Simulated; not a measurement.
# K4S8Si2, r2SCAN: a self-consistent calculation at fixed positions

Program: an electronic-structure code (development build), plane waves with its own PAW datasets. The cell is a known structure type with other elements put in, at an estimated volume. It was generated, and needn't be a real material.

## Input

Lengths are in Å, energies in eV and positions fractional. Keys for the starting density, mixing and convergence are left out.

```yaml
crystal:
  lattice:
    - [0.0, 7.068403, 0.0]
    - [7.045334, -3.534202, 0.0]
    - [-2.111172, 3.534202, -7.947768]
  atoms:
    - { symbol: K, position: [0.41163, 0.67706, 0.8538] }
    - { symbol: K, position: [0.58837, 0.32294, 0.1462] }
    - { symbol: K, position: [0.1596, 0.03775, 0.71855] }
    - { symbol: K, position: [0.8404, 0.96225, 0.28145] }
    - { symbol: S, position: [0.31214, 0.89272, 0.26844] }
    - { symbol: S, position: [0.68786, 0.10728, 0.73156] }
    - { symbol: S, position: [0.1258, 0.36238, 0.11078] }
    - { symbol: S, position: [0.8742, 0.63762, 0.88922] }
    - { symbol: S, position: [0.33087, 0.64034, 0.46476] }
    - { symbol: S, position: [0.15529, 0.35966, 0.53524] }
    - { symbol: S, position: [0.66913, 0.35966, 0.53524] }
    - { symbol: S, position: [0.84471, 0.64034, 0.46476] }
    - { symbol: Si, position: [0.1553, 0.6124, 0.3018] }
    - { symbol: Si, position: [0.8447, 0.3876, 0.6982] }
kpoints:
  mp_grid: { grid: [3, 3, 3], shift: [0.0, 0.0, 0.5] }
magnetization:
  spin_polarized: false
scf:
  occupations: { method: fermi_dirac }
  lower_state_search: "off"
hamiltonian:
  pseudopotentials: { kind: paw }
  xc: r2scan
basis:
  ecutwfc: 500
```

## Result

- Free energy: -14709.8799 eV per cell, -1050.7057 eV per atom (its zero depends on the PAW datasets)
- Energy extrapolated to zero smearing: -14709.8799 eV per cell
- Valence electrons: 92
- k-points at the start of the run: 10
- Spin: not polarised

Electrons near each atom are the smooth valence density's integral over a sphere (radii in Å: K 1.40, S 1.32, Si 1.40). The spheres may overlap, only waves up to 11 Å⁻¹ are summed, and the values aren't ionic charges.

| Atom | Electrons |
|---|---|
| K 1 | 7.80 |
| K 2 | 7.80 |
| K 3 | 7.79 |
| K 4 | 7.79 |
| S 5 | 5.43 |
| S 6 | 5.43 |
| S 7 | 5.45 |
| S 8 | 5.45 |
| S 9 | 5.42 |
| S 10 | 5.42 |
| S 11 | 5.42 |
| S 12 | 5.42 |
| Si 13 | 4.27 |
| Si 14 | 4.27 |

Long-wave Fourier components of the smooth valence density, as its integral over the cell times exp(-iG·r), in electrons:

| h k l | d, Å | Re | Im |
|---|---|---|---|
| 0 0 1 | 7.948 | -9.25 | 0.00 |
| 0 1 0 | 6.809 | -8.15 | 0.00 |
| 1 -1 1 | 6.087 | 2.53 | 0.00 |
| 1 0 0 | 6.087 | 2.53 | 0.00 |
| 0 1 -1 | 5.986 | -0.31 | 0.00 |
| 1 0 1 | 5.613 | -4.61 | 0.00 |
| 1 -1 0 | 5.613 | -4.61 | 0.00 |
| 0 1 1 | 4.618 | 0.19 | 0.00 |
| 1 -1 2 | 4.307 | -5.93 | 0.00 |
| 1 0 -1 | 4.307 | -5.93 | 0.00 |
| 0 0 2 | 3.974 | -10.2 | 0.00 |
| 1 -2 1 | 3.911 | 9.26 | 0.00 |
| 1 1 0 | 3.911 | 9.26 | 0.00 |
| 0 1 -2 | 3.895 | 2.15 | 0.00 |

This state isn't known to be the ground state.
